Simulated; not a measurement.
# Ga6Ta4, a composed functional: a self-consistent calculation at fixed positions

Program: an electronic-structure code (development build), plane waves with its own PAW datasets. The cell is a known structure type with other elements put in, at an estimated volume. It was generated, and needn't be a real material.

## Input

Lengths are in Å, energies in eV and positions fractional. Keys for the starting density, mixing and convergence are left out.

```yaml
crystal:
  lattice:
    - [6.370044, 0.0, 0.0]
    - [0.0, 6.370044, 0.0]
    - [0.0, 0.0, 4.064907]
  atoms:
    - { symbol: Ga, position: [0.0, 0.0, 0.0] }
    - { symbol: Ga, position: [0.5, 0.5, 0.5] }
    - { symbol: Ga, position: [0.186, 0.391, 0.0] }
    - { symbol: Ga, position: [0.609, 0.186, 0.0] }
    - { symbol: Ga, position: [0.814, 0.609, 0.0] }
    - { symbol: Ga, position: [0.391, 0.814, 0.0] }
    - { symbol: Ta, position: [0.309, 0.125, 0.5] }
    - { symbol: Ta, position: [0.875, 0.309, 0.5] }
    - { symbol: Ta, position: [0.691, 0.875, 0.5] }
    - { symbol: Ta, position: [0.125, 0.691, 0.5] }
kpoints:
  mp_grid: { grid: [3, 3, 5], shift: [0.0, 0.0, 0.0] }
magnetization:
  spin_polarized: false
scf:
  occupations: { method: methfessel_paxton, width: 0.0496 }
  lower_state_search: "off"
hamiltonian:
  pseudopotentials: { kind: paw }
  xc: { exchange: b88, correlation: pbe }
basis:
  ecutwfc: 420
```

## Result

- Free energy: -62631.3350 eV per cell, -6263.1335 eV per atom (its zero depends on the PAW datasets)
- Energy extrapolated to zero smearing: -62631.3353 eV per cell
- Valence electrons: 130
- k-points at the start of the run: 9
- Spin: not polarised

Electrons near each atom are the smooth valence density's integral over a sphere (radii in Å: Ga 1.40, Ta 1.40). The spheres may overlap, only waves up to 11 Å⁻¹ are summed, and the values aren't ionic charges.

| Atom | Electrons |
|---|---|
| Ga 1 | 12.23 |
| Ga 2 | 12.26 |
| Ga 3 | 12.26 |
| Ga 4 | 12.26 |
| Ga 5 | 12.26 |
| Ga 6 | 12.26 |
| Ta 7 | 11.19 |
| Ta 8 | 11.19 |
| Ta 9 | 11.19 |
| Ta 10 | 11.19 |

Long-wave Fourier components of the smooth valence density, as its integral over the cell times exp(-iG·r), in electrons:

| h k l | d, Å | Re | Im |
|---|---|---|---|
| 0 1 0 | 6.370 | -1.46 | 0.00 |
| 1 0 0 | 6.370 | -1.46 | 0.00 |
| 1 1 0 | 4.504 | -1.15 | 0.00 |
| 1 -1 0 | 4.504 | -1.15 | 0.00 |
| 0 0 1 | 4.065 | 6.69 | 0.00 |
| 0 1 1 | 3.427 | 6.80 | 0.00 |
| 0 1 -1 | 3.427 | 6.80 | 0.00 |
| 1 0 1 | 3.427 | 6.80 | 0.00 |
| 1 0 -1 | 3.427 | 6.80 | 0.00 |
| 0 2 0 | 3.185 | -0.85 | 0.00 |
| 2 0 0 | 3.185 | -0.85 | 0.00 |
| 1 1 1 | 3.018 | -4.29 | 0.00 |
| 1 1 -1 | 3.018 | -4.29 | 0.00 |
| 1 -1 1 | 3.018 | -4.29 | 0.00 |

This state isn't known to be the ground state.
